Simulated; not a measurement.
# Nd2Se8Cl2K2, r2SCAN: a self-consistent calculation at fixed positions

Program: an electronic-structure code (development build), plane waves with its own PAW datasets. The cell is a known structure type with other elements put in, at an estimated volume. It was generated, and needn't be a real material.

## Input

Lengths are in Å, energies in eV and positions fractional. Keys for the starting density, mixing and convergence are left out.

```yaml
crystal:
  lattice:
    - [6.831139, 0.0, 0.0]
    - [0.0, 7.013723, 0.0]
    - [-2.801767, 0.0, 8.543236]
  atoms:
    - { symbol: Nd, position: [0.2317, 0.9997, 0.55344] }
    - { symbol: Nd, position: [0.7683, 0.4997, 0.44656] }
    - { symbol: Se, position: [0.0097, 0.2588, 0.28353] }
    - { symbol: Se, position: [0.9903, 0.7588, 0.71647] }
    - { symbol: Se, position: [0.0327, 0.275, 0.73059] }
    - { symbol: Se, position: [0.9673, 0.775, 0.26941] }
    - { symbol: Se, position: [0.4148, 0.5346, 0.15133] }
    - { symbol: Se, position: [0.5852, 0.0346, 0.84867] }
    - { symbol: Se, position: [0.5771, 0.0852, 0.42233] }
    - { symbol: Se, position: [0.4229, 0.5852, 0.57767] }
    - { symbol: Cl, position: [0.2168, 0.532, 0.3182] }
    - { symbol: Cl, position: [0.7832, 0.032, 0.6818] }
    - { symbol: K, position: [0.2576, 0.0114, 0.0624] }
    - { symbol: K, position: [0.7424, 0.5114, 0.9376] }
kpoints:
  mp_grid: { grid: [3, 3, 2], shift: [0.0, 0.0, 0.5] }
magnetization:
  spin_polarized: false
scf:
  occupations: { method: fermi_dirac }
  lower_state_search: standard
hamiltonian:
  pseudopotentials: { kind: paw }
  xc: r2scan
basis:
  ecutwfc: 500
```

## Result

- Free energy: -63769.1432 eV per cell, -4554.9388 eV per atom (its zero depends on the PAW datasets)
- Energy extrapolated to zero smearing: -63768.6894 eV per cell
- Valence electrons: 188
- k-points at the start of the run: 6
- Spin: not polarised

Electrons near each atom are the smooth valence density's integral over a sphere (radii in Å: Nd 1.40, Se 1.40, Cl 1.28, K 1.40). The spheres may overlap, only waves up to 11 Å⁻¹ are summed, and the values aren't ionic charges.

| Atom | Electrons |
|---|---|
| Nd 1 | 11.42 |
| Nd 2 | 11.42 |
| Se 3 | 15.01 |
| Se 4 | 15.01 |
| Se 5 | 15.00 |
| Se 6 | 15.00 |
| Se 7 | 14.99 |
| Se 8 | 14.99 |
| Se 9 | 15.00 |
| Se 10 | 15.00 |
| Cl 11 | 6.33 |
| Cl 12 | 6.33 |
| K 13 | 7.80 |
| K 14 | 7.80 |

Long-wave Fourier components of the smooth valence density, as its integral over the cell times exp(-iG·r), in electrons:

| h k l | d, Å | Re | Im |
|---|---|---|---|
| 0 0 1 | 8.543 | -32.8 | 0.00 |
| 1 0 0 | 6.491 | 11.0 | 0.00 |
| 1 0 -1 | 6.178 | 4.79 | 0.00 |
| 0 1 1 | 5.421 | -0.09 | 19.3 |
| 0 1 -1 | 5.421 | 0.09 | -19.3 |
| 1 1 0 | 4.764 | 3.37 | 1.98 |
| 1 -1 0 | 4.764 | -3.37 | 1.98 |
| 1 1 -1 | 4.636 | -6.24 | 8.67 |
| 1 -1 -1 | 4.636 | 6.24 | 8.67 |
| 1 0 1 | 4.533 | -13.6 | 0.00 |
| 0 0 2 | 4.272 | -25.8 | 0.00 |
| 1 0 -2 | 4.223 | -17.5 | 0.00 |
| 1 1 1 | 3.807 | -2.78 | -8.66 |
| 1 -1 1 | 3.807 | 2.78 | -8.66 |

This state isn't known to be the ground state.
